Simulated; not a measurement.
# Hg2GeRb4, PBEsol: a self-consistent calculation at fixed positions

Program: an electronic-structure code (development build), plane waves with its own PAW datasets. The cell is disordered. It was generated, and needn't be a real material.

## Input

Lengths are in Å, energies in eV and positions fractional. Keys for the starting density, mixing and convergence are left out.

```yaml
crystal:
  lattice:
    - [7.41733, 0.377615, -0.722174]
    - [0.065352, 6.330143, -0.056563]
    - [0.363235, -0.859801, 6.300822]
  atoms:
    - { symbol: Hg, position: [0.852397, 0.882296, 0.974522] }
    - { symbol: Ge, position: [0.145437, 0.98748, 0.764558] }
    - { symbol: Rb, position: [0.439294, 0.585665, 0.535683] }
    - { symbol: Rb, position: [0.694759, 0.398236, 0.017079] }
    - { symbol: Rb, position: [0.962157, 0.530903, 0.552133] }
    - { symbol: Rb, position: [0.69788, 0.042749, 0.45917] }
    - { symbol: Hg, position: [0.184329, 0.615392, 0.031653] }
kpoints:
  mp_grid: { grid: [3, 3, 3], shift: [0.5, 0.5, 0.5] }
magnetization:
  spin_polarized: false
scf:
  occupations: { method: methfessel_paxton, width: 0.0117 }
  lower_state_search: "off"
hamiltonian:
  pseudopotentials: { kind: paw }
  xc: pbesol
basis:
  ecutwfc: 420
```

## Result

- Free energy: -44455.6127 eV per cell, -6350.8018 eV per atom (its zero depends on the PAW datasets)
- Energy extrapolated to zero smearing: -44455.6127 eV per cell
- Valence electrons: 90
- k-points at the start of the run: 14
- Spin: not polarised

Electrons near each atom are the smooth valence density's integral over a sphere (radii in Å: Hg 1.40, Ge 1.40, Rb 1.40). The spheres may overlap, only waves up to 11 Å⁻¹ are summed, and the values aren't ionic charges.

| Atom | Electrons |
|---|---|
| Hg 1 | 18.61 |
| Ge 2 | 12.58 |
| Rb 3 | 7.47 |
| Rb 4 | 7.47 |
| Rb 5 | 7.48 |
| Rb 6 | 7.47 |
| Hg 7 | 18.53 |

Long-wave Fourier components of the smooth valence density, as its integral over the cell times exp(-iG·r), in electrons:

| h k l | d, Å | Re | Im |
|---|---|---|---|
| 1 0 0 | 7.442 | 21.8 | 0.72 |
| 0 0 1 | 6.300 | 22.8 | 13.4 |
| 0 1 0 | 6.256 | 0.60 | 23.7 |
| 1 1 0 | 4.926 | 16.3 | 25.0 |
| 1 0 -1 | 4.900 | 10.1 | -10.6 |
| 0 1 -1 | 4.789 | 3.63 | 3.25 |
| 1 0 1 | 4.722 | 22.8 | 7.27 |
| 1 -1 0 | 4.662 | 0.64 | 1.62 |
| 1 1 -1 | 4.164 | -1.57 | 15.9 |
| 0 1 1 | 4.156 | -1.11 | 26.2 |
| 1 -1 1 | 3.903 | 14.9 | 7.70 |
| 2 0 0 | 3.721 | -16.6 | -7.67 |
| 1 1 1 | 3.648 | 17.4 | 25.3 |
| 1 -1 -1 | 3.610 | -5.57 | -13.5 |

This state isn't known to be the ground state.
